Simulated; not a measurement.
# Rh2Si2Dy, PBE: a self-consistent calculation at fixed positions

Program: an electronic-structure code (development build), plane waves with its own PAW datasets. The cell is strained, with displaced atoms. It was generated, and needn't be a real material.

## Input

Lengths are in Å, energies in eV and positions fractional. Keys for the starting density, mixing and convergence are left out.

```yaml
crystal:
  lattice:
    - [0.005062, 3.865, 0.045527]
    - [3.954092, 0.005062, 0.107332]
    - [1.847053, 1.878818, -4.746769]
  atoms:
    - { symbol: Rh, position: [0.74005, 0.278162, 0.483795] }
    - { symbol: Rh, position: [0.23691, 0.699392, 0.531422] }
    - { symbol: Si, position: [0.347191, 0.405538, 0.243924] }
    - { symbol: Si, position: [0.618739, 0.629549, 0.763059] }
    - { symbol: Dy, position: [0.000392, 0.01491, 0.001888] }
kpoints:
  mp_grid: { grid: [5, 5, 4], shift: [0.0, 0.5, 0.5] }
magnetization:
  spin_polarized: false
scf:
  occupations: { method: fermi_dirac }
  lower_state_search: "off"
hamiltonian:
  pseudopotentials: { kind: paw }
  xc: pbe
basis:
  ecutwfc: 420
```

## Result

- Free energy: -24682.9887 eV per cell, -4936.5977 eV per atom (its zero depends on the PAW datasets)
- Energy extrapolated to zero smearing: -24682.6061 eV per cell
- Valence electrons: 62
- k-points at the start of the run: 50
- Spin: not polarised

Electrons near each atom are the smooth valence density's integral over a sphere (radii in Å: Rh 1.40, Si 1.40, Dy 1.40). The spheres may overlap, only waves up to 11 Å⁻¹ are summed, and the values aren't ionic charges.

| Atom | Electrons |
|---|---|
| Rh 1 | 16.88 |
| Rh 2 | 16.96 |
| Si 3 | 4.44 |
| Si 4 | 4.37 |
| Dy 5 | 18.05 |

Long-wave Fourier components of the smooth valence density, as its integral over the cell times exp(-iG·r), in electrons:

| h k l | d, Å | Re | Im |
|---|---|---|---|
| 0 0 1 | 4.817 | -11.2 | 1.13 |
| 0 1 0 | 3.727 | 5.58 | -1.49 |
| 1 0 0 | 3.616 | 12.3 | -0.27 |
| 0 1 1 | 3.586 | 14.2 | -1.14 |
| 1 0 1 | 3.558 | 15.0 | -0.35 |
| 1 1 1 | 2.764 | -6.21 | -3.22 |
| 1 -1 0 | 2.760 | -5.89 | 1.44 |
| 0 1 -1 | 2.561 | 19.0 | -0.14 |
| 1 0 -1 | 2.499 | 8.87 | -0.13 |
| 1 1 0 | 2.457 | 27.5 | 1.39 |
| 1 0 2 | 2.442 | 6.25 | -0.14 |
| 0 1 2 | 2.428 | 12.1 | -1.37 |
| 1 -1 1 | 2.417 | 26.7 | 0.13 |
| 0 0 2 | 2.408 | 25.8 | -1.76 |

This state isn't known to be the ground state.
